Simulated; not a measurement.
# CuCrS2, BLYP: a self-consistent calculation at fixed positions

Program: an electronic-structure code (development build), plane waves with its own PAW datasets. The cell is strained, with displaced atoms. It was generated, and needn't be a real material.

## Input

Lengths are in Å, energies in eV and positions fractional. Keys for the starting density, mixing and convergence are left out.

```yaml
crystal:
  lattice:
    - [3.39702, 0.022707, 0.054112]
    - [-1.678845, 3.003381, -0.069393]
    - [0.083765, -2.097341, 6.165601]
  atoms:
    - { symbol: Cu, position: [0.144431, 0.249727, 0.432407] }
    - { symbol: Cr, position: [0.00568, 0.026208, 0.025092] }
    - { symbol: S, position: [0.26998, 0.523251, 0.796104] }
    - { symbol: S, position: [0.73637, 0.507722, 0.231866] }
kpoints:
  mp_grid: { grid: [6, 6, 3], shift: [0.0, 0.0, 0.0] }
magnetization:
  spin_polarized: false
scf:
  occupations: { method: fermi_dirac }
  lower_state_search: "off"
hamiltonian:
  pseudopotentials: { kind: paw }
  xc: blyp
basis:
  ecutwfc: 420
```

## Result

- Free energy: -11833.1036 eV per cell, -2958.2759 eV per atom (its zero depends on the PAW datasets)
- Energy extrapolated to zero smearing: -11833.0155 eV per cell
- Valence electrons: 45
- k-points at the start of the run: 56
- Spin: not polarised

Electrons near each atom are the smooth valence density's integral over a sphere (radii in Å: Cu 1.40, Cr 1.40, S 1.32). The spheres may overlap, only waves up to 11 Å⁻¹ are summed, and the values aren't ionic charges.

| Atom | Electrons |
|---|---|
| Cu 1 | 18.83 |
| Cr 2 | 13.63 |
| S 3 | 5.44 |
| S 4 | 5.71 |

Long-wave Fourier components of the smooth valence density, as the integral over the cell of the density times exp(-iG·r), in electrons:

| h k l | d, Å | Re | Im |
|---|---|---|---|
| 0 0 1 | 6.133 | -1.76 | -9.35 |
| 0 0 2 | 3.067 | 13.8 | 8.97 |
| 0 1 -1 | 2.988 | 14.5 | 13.2 |
| 1 0 0 | 2.944 | 17.6 | -11.7 |
| 1 -1 0 | 2.885 | 20.7 | 9.96 |
| 0 1 0 | 2.840 | 4.20 | -15.2 |
| 1 -1 1 | 2.836 | -2.18 | -12.8 |
| 1 0 -1 | 2.820 | 0.91 | 14.5 |
| 0 1 -2 | 2.554 | 1.72 | -7.35 |
| 1 0 1 | 2.515 | -0.27 | 4.20 |
| 1 -1 -1 | 2.432 | -1.80 | -0.21 |
| 1 -1 2 | 2.346 | 7.03 | 11.4 |
| 0 1 1 | 2.300 | 1.24 | 9.18 |
| 1 0 -2 | 2.299 | 4.11 | -10.4 |

This state isn't known to be the ground state. Spin polarisation was switched off, and a magnetic state may lie much lower.
